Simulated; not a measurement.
# FeNiF5, RPBE: a self-consistent calculation at fixed positions

Program: an electronic-structure code (development build), plane waves with its own PAW datasets. The cell is a known structure type with other elements put in, at an estimated volume. It was generated, and needn't be a real material.

## Input

Lengths are in Å, energies in eV and positions fractional. Keys for the starting density, mixing and convergence are left out.

```yaml
crystal:
  lattice:
    - [0.0, 0.0, 3.56019548]
    - [3.71736918, -3.1039369, 1.78009825]
    - [3.71736918, 3.1039369, -1.78009825]
  atoms:
    - { symbol: Fe, position: [0.0, 0.0, 0.0], spin: 4.0 }
    - { symbol: Ni, position: [0.0, 0.5, 0.5], spin: -2.0 }
    - { symbol: F, position: [0.0, 0.742, 0.742] }
    - { symbol: F, position: [0.0, 0.258, 0.258] }
    - { symbol: F, position: [0.5, 0.5, 0.5] }
    - { symbol: F, position: [0.709, 0.791, 0.209] }
    - { symbol: F, position: [0.291, 0.209, 0.791] }
kpoints:
  mp_grid: { grid: [6, 4, 4], shift: [0.5, 0.0, 0.0] }
magnetization:
  spin_polarized: true
scf:
  occupations: { method: gaussian, width: 0.0749 }
hamiltonian:
  pseudopotentials: { kind: paw }
  xc: rpbe
basis:
  ecutwfc: 420
```

## Result

- Free energy: -14380.3000 eV per cell, -2054.3286 eV per atom (its zero depends on the PAW datasets)
- Energy extrapolated to zero smearing: -14380.2936 eV per cell
- Valence electrons: 69
- k-points at the start of the run: 30
- Spin: collinear
- Total spin moment of the cell: about 3.0 μB

Electrons near each atom are the smooth valence density's integral over a sphere (radii in Å: Fe 1.40, Ni 1.38, F 0.96). The spheres may overlap, only waves up to 11 Å⁻¹ are summed, and the values aren't ionic charges. The spin moments are the program's own, from other spheres that don't overlap.

| Atom | Electrons | Spin moment, μB |
|---|---|---|
| Fe 1 | 15.22 | 3.52 |
| Ni 2 | 19.65 | -1.08 |
| F 3 | 6.78 | 0.06 |
| F 4 | 6.78 | 0.06 |
| F 5 | 6.84 | -0.03 |
| F 6 | 6.76 | 0.04 |
| F 7 | 6.76 | 0.04 |

Long-wave Fourier components of the smooth valence density, as its integral over the cell times exp(-iG·r), in electrons:

| h k l | d, Å | Re | Im |
|---|---|---|---|
| 0 0 1 | 4.765 | -5.98 | 0.00 |
| 0 1 0 | 4.765 | -5.98 | 0.00 |
| 0 1 1 | 3.717 | 32.8 | 0.00 |
| 1 0 -1 | 3.211 | -8.42 | 0.00 |
| 1 1 0 | 3.211 | -8.42 | 0.00 |
| 0 1 -1 | 3.104 | 32.0 | 0.00 |
| 1 1 -1 | 3.088 | 27.6 | 0.00 |
| 1 0 0 | 3.088 | 27.6 | 0.00 |
| 0 0 2 | 2.383 | 8.73 | 0.00 |
| 0 2 0 | 2.383 | 8.73 | 0.00 |
| 1 0 -2 | 2.376 | 5.09 | 0.00 |
| 1 1 1 | 2.376 | 5.09 | 0.00 |
| 1 2 0 | 2.376 | 5.09 | 0.00 |
| 1 -1 -1 | 2.376 | 5.09 | 0.00 |

This state isn't known to be the ground state.
